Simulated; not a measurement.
# Au, PBE: a self-consistent calculation at fixed positions

Program: an electronic-structure code (development build), plane waves with its own PAW datasets. The system is an isolated atom, molecule or cluster in a periodic box.

## Input

Lengths are in Å, energies in eV and positions fractional. Keys for the starting density, mixing and convergence are left out.

```yaml
crystal:
  lattice:
    - [9.117162, 0.0, 0.0]
    - [0.0, 9.117162, 0.0]
    - [0.0, 0.0, 9.117162]
  atoms:
    - { symbol: Au, position: [0.5, 0.5, 0.5], spin: -1.0 }
kpoints:
  mp_grid: { grid: [1, 1, 1], shift: [0.0, 0.0, 0.0] }
magnetization:
  spin_polarized: true
scf:
  occupations: { method: fermi_dirac }
hamiltonian:
  pseudopotentials: { kind: paw }
  xc: pbe
basis:
  ecutwfc: 420
```

## Result

- Free energy: -13146.2916 eV per cell, -13146.2916 eV per atom (its zero depends on the PAW datasets)
- Valence electrons: 19
- Spin: collinear
- Total spin moment of the cell: about -0.9 μB

Electrons near each atom are the smooth valence density's integral over a sphere (radii in Å: Au 1.40). The spheres may overlap, only waves up to 11 Å⁻¹ are summed, and the values aren't ionic charges. The spin moments are the program's own, from other spheres that don't overlap.

| Atom | Electrons | Spin moment, μB |
|---|---|---|
| Au 1 | 17.55 | -0.93 |

Long-wave Fourier components of the smooth valence density, as its integral over the cell times exp(-iG·r), in electrons:

| h k l | d, Å | Re | Im |
|---|---|---|---|
| 0 0 1 | 9.117 | -17.9 | 0.00 |
| 0 1 0 | 9.117 | -17.9 | 0.00 |
| 1 0 0 | 9.117 | -17.9 | 0.00 |
| 0 1 1 | 6.447 | 16.9 | 0.00 |
| 0 1 -1 | 6.447 | 16.9 | 0.00 |
| 1 0 1 | 6.447 | 16.9 | 0.00 |
| 1 0 -1 | 6.447 | 16.9 | 0.00 |
| 1 1 0 | 6.447 | 16.9 | 0.00 |
| 1 -1 0 | 6.447 | 16.9 | 0.00 |
| 1 1 1 | 5.264 | -16.1 | 0.00 |
| 1 1 -1 | 5.264 | -16.1 | 0.00 |
| 1 -1 1 | 5.264 | -16.1 | 0.00 |
| 1 -1 -1 | 5.264 | -16.1 | 0.00 |
| 0 0 2 | 4.559 | 15.2 | 0.00 |

This state isn't known to be the ground state.
